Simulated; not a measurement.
# Cu8Cl8O4, PBE: a self-consistent calculation at fixed positions

Program: an electronic-structure code (development build), plane waves with its own PAW datasets. The cell is a slab in vacuum. It was generated, and needn't be a real material.

## Input

Lengths are in Å, energies in eV and positions fractional. Keys for the starting density, mixing and convergence are left out.

```yaml
crystal:
  lattice:
    - [5.926664, 0.0, 0.0]
    - [2.186598, 5.397373, 0.0]
    - [0.0, 0.0, 22.90509355]
  atoms:
    - { symbol: Cu, position: [0.837945, 0.811978, 0.4411657] }
    - { symbol: Cu, position: [0.28479, 0.271185, 0.64735617] }
    - { symbol: Cu, position: [0.81141, 0.30506, 0.43618386] }
    - { symbol: Cu, position: [0.262704, 0.775001, 0.64707361] }
    - { symbol: Cu, position: [0.6019, 0.582121, 0.31949285] }
    - { symbol: Cu, position: [0.072379, 0.041181, 0.54556138] }
    - { symbol: Cu, position: [0.340112, 0.794408, 0.44497116] }
    - { symbol: Cu, position: [0.768484, 0.273245, 0.65126807] }
    - { symbol: Cl, position: [0.605934, 0.151343, 0.41287211] }
    - { symbol: Cl, position: [0.042515, 0.593458, 0.60871693] }
    - { symbol: Cl, position: [0.979774, 0.365448, 0.32193798] }
    - { symbol: Cl, position: [0.454639, 0.786032, 0.53728439] }
    - { symbol: Cl, position: [0.118216, 0.452386, 0.46863199] }
    - { symbol: Cl, position: [0.561735, 0.890767, 0.68050716] }
    - { symbol: Cl, position: [0.225762, 0.770302, 0.33916585] }
    - { symbol: Cl, position: [0.651865, 0.239398, 0.55712881] }
    - { symbol: O, position: [0.027903, 0.939525, 0.45279731] }
    - { symbol: O, position: [0.467609, 0.410869, 0.67007855] }
    - { symbol: O, position: [0.646539, 0.604204, 0.42082115] }
    - { symbol: O, position: [0.109868, 0.034508, 0.61885203] }
kpoints:
  mp_grid: { grid: [4, 4, 1], shift: [0.0, 0.5, 0.0] }
magnetization:
  spin_polarized: false
scf:
  occupations: { method: fermi_dirac }
hamiltonian:
  pseudopotentials: { kind: paw }
  xc: pbe
basis:
  ecutwfc: 420
efield:
  axis: 3
  dipole_correction: true
```

## Result

- Free energy: -63898.4319 eV per cell, -3194.9216 eV per atom (its zero depends on the PAW datasets)
- Energy extrapolated to zero smearing: -63898.1726 eV per cell
- Valence electrons: 232
- k-points at the start of the run: 8
- Spin: not polarised

Electrons near each atom are the smooth valence density's integral over a sphere (radii in Å: Cu 1.40, Cl 1.28, O 0.95). The spheres may overlap, only waves up to 11 Å⁻¹ are summed, and the values aren't ionic charges.

| Atom | Electrons |
|---|---|
| Cu 1 | 20.10 |
| Cu 2 | 19.54 |
| Cu 3 | 19.98 |
| Cu 4 | 19.91 |
| Cu 5 | 18.58 |
| Cu 6 | 19.27 |
| Cu 7 | 19.46 |
| Cu 8 | 19.01 |
| Cl 9 | 6.78 |
| Cl 10 | 6.39 |
| Cl 11 | 6.23 |
| Cl 12 | 6.31 |
| Cl 13 | 6.26 |
| Cl 14 | 6.23 |
| Cl 15 | 6.23 |
| Cl 16 | 6.26 |
| O 17 | 5.94 |
| O 18 | 5.82 |
| O 19 | 5.77 |
| O 20 | 5.98 |

Long-wave Fourier components of the smooth valence density, as the integral over the cell of the density times exp(-iG·r), in electrons:

| h k l | d, Å | Re | Im |
|---|---|---|---|
| 0 0 1 | 22.905 | -172 | 15.4 |
| 0 0 2 | 11.453 | 43.9 | -13.3 |
| 0 0 3 | 7.635 | 47.0 | -13.6 |
| 0 0 4 | 5.726 | -49.1 | 53.5 |
| 1 0 0 | 5.493 | 3.40 | -0.80 |
| 0 1 0 | 5.397 | 2.48 | 6.16 |
| 1 0 1 | 5.342 | 18.6 | 1.41 |
| 1 0 -1 | 5.342 | -43.3 | -1.84 |
| 0 1 1 | 5.253 | 14.7 | 11.3 |
| 0 1 -1 | 5.253 | -39.2 | -25.5 |
| 1 0 2 | 4.953 | -14.7 | -0.47 |
| 1 0 -2 | 4.953 | 69.3 | 8.19 |
| 0 1 2 | 4.882 | -4.99 | -8.06 |
| 0 1 -2 | 4.882 | 63.3 | 28.3 |

This state isn't known to be the ground state.
